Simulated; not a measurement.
# Pd9Ta3, PBE: a self-consistent calculation at fixed positions

Program: an electronic-structure code (development build), plane waves with its own PAW datasets. The cell is a slab in vacuum. It was generated, and needn't be a real material.

## Input

Lengths are in Å, energies in eV and positions fractional. Keys for the starting density, mixing and convergence are left out.

```yaml
crystal:
  lattice:
    - [3.827693, 0.0, 0.0]
    - [1.863688, 4.393298, 0.0]
    - [0.0, 0.0, 19.106835]
  atoms:
    - { symbol: Pd, position: [0.246109, 0.540885, 0.016699] }
    - { symbol: Pd, position: [0.02696, 0.908144, 0.205095] }
    - { symbol: Pd, position: [0.859714, 0.307505, 0.378698] }
    - { symbol: Pd, position: [0.654867, 0.72274, 0.104537] }
    - { symbol: Pd, position: [0.419948, 0.10502, 0.291316] }
    - { symbol: Pd, position: [0.232059, 0.477228, 0.47598] }
    - { symbol: Ta, position: [0.942309, 0.148211, 0.068244] }
    - { symbol: Ta, position: [0.712812, 0.526618, 0.249594] }
    - { symbol: Ta, position: [0.518266, 0.924306, 0.430462] }
    - { symbol: Pd, position: [0.300522, 0.388482, 0.165383] }
    - { symbol: Pd, position: [0.146259, 0.666038, 0.326447] }
    - { symbol: Pd, position: [0.970797, 0.130132, 0.517157] }
kpoints:
  mp_grid: { grid: [5, 4, 1], shift: [0.5, 0.5, 0.0] }
magnetization:
  spin_polarized: false
scf:
  occupations: { method: fermi_dirac }
  lower_state_search: "off"
hamiltonian:
  pseudopotentials: { kind: paw }
  xc: pbe
basis:
  ecutwfc: 420
```

## Result

- Free energy: -92550.9957 eV per cell, -7712.5830 eV per atom (its zero depends on the PAW datasets)
- Energy extrapolated to zero smearing: -92550.8762 eV per cell
- Valence electrons: 201
- k-points at the start of the run: 10
- Spin: not polarised

Electrons near each atom are the smooth valence density's integral over a sphere (radii in Å: Pd 1.40, Ta 1.40). The spheres may overlap, only waves up to 11 Å⁻¹ are summed, and the values aren't ionic charges.

| Atom | Electrons |
|---|---|
| Pd 1 | 17.24 |
| Pd 2 | 17.74 |
| Pd 3 | 17.65 |
| Pd 4 | 17.55 |
| Pd 5 | 17.72 |
| Pd 6 | 17.49 |
| Ta 7 | 10.97 |
| Ta 8 | 11.52 |
| Ta 9 | 11.09 |
| Pd 10 | 17.73 |
| Pd 11 | 17.79 |
| Pd 12 | 17.38 |

Long-wave Fourier components of the smooth valence density, as the integral over the cell of the density times exp(-iG·r), in electrons:

| h k l | d, Å | Re | Im |
|---|---|---|---|
| 0 0 1 | 19.107 | -15.1 | -115 |
| 0 0 2 | 9.553 | 11.0 | -3.12 |
| 0 0 3 | 6.369 | -11.0 | -20.2 |
| 0 0 4 | 4.777 | 19.2 | -10.5 |
| 0 1 0 | 4.393 | -16.4 | -7.57 |
| 0 1 1 | 4.282 | -9.13 | 27.1 |
| 0 1 -1 | 4.282 | -14.7 | 14.6 |
| 0 1 2 | 3.991 | -3.50 | -11.4 |
| 0 1 -2 | 3.991 | -19.5 | -9.24 |
| 0 0 5 | 3.821 | -14.9 | -4.60 |
| 0 1 3 | 3.616 | -7.86 | 20.3 |
| 0 1 -3 | 3.616 | -10.3 | -6.34 |
| 1 0 0 | 3.524 | 18.4 | -22.8 |
| 1 1 0 | 3.494 | 6.11 | 13.9 |

This state isn't known to be the ground state.
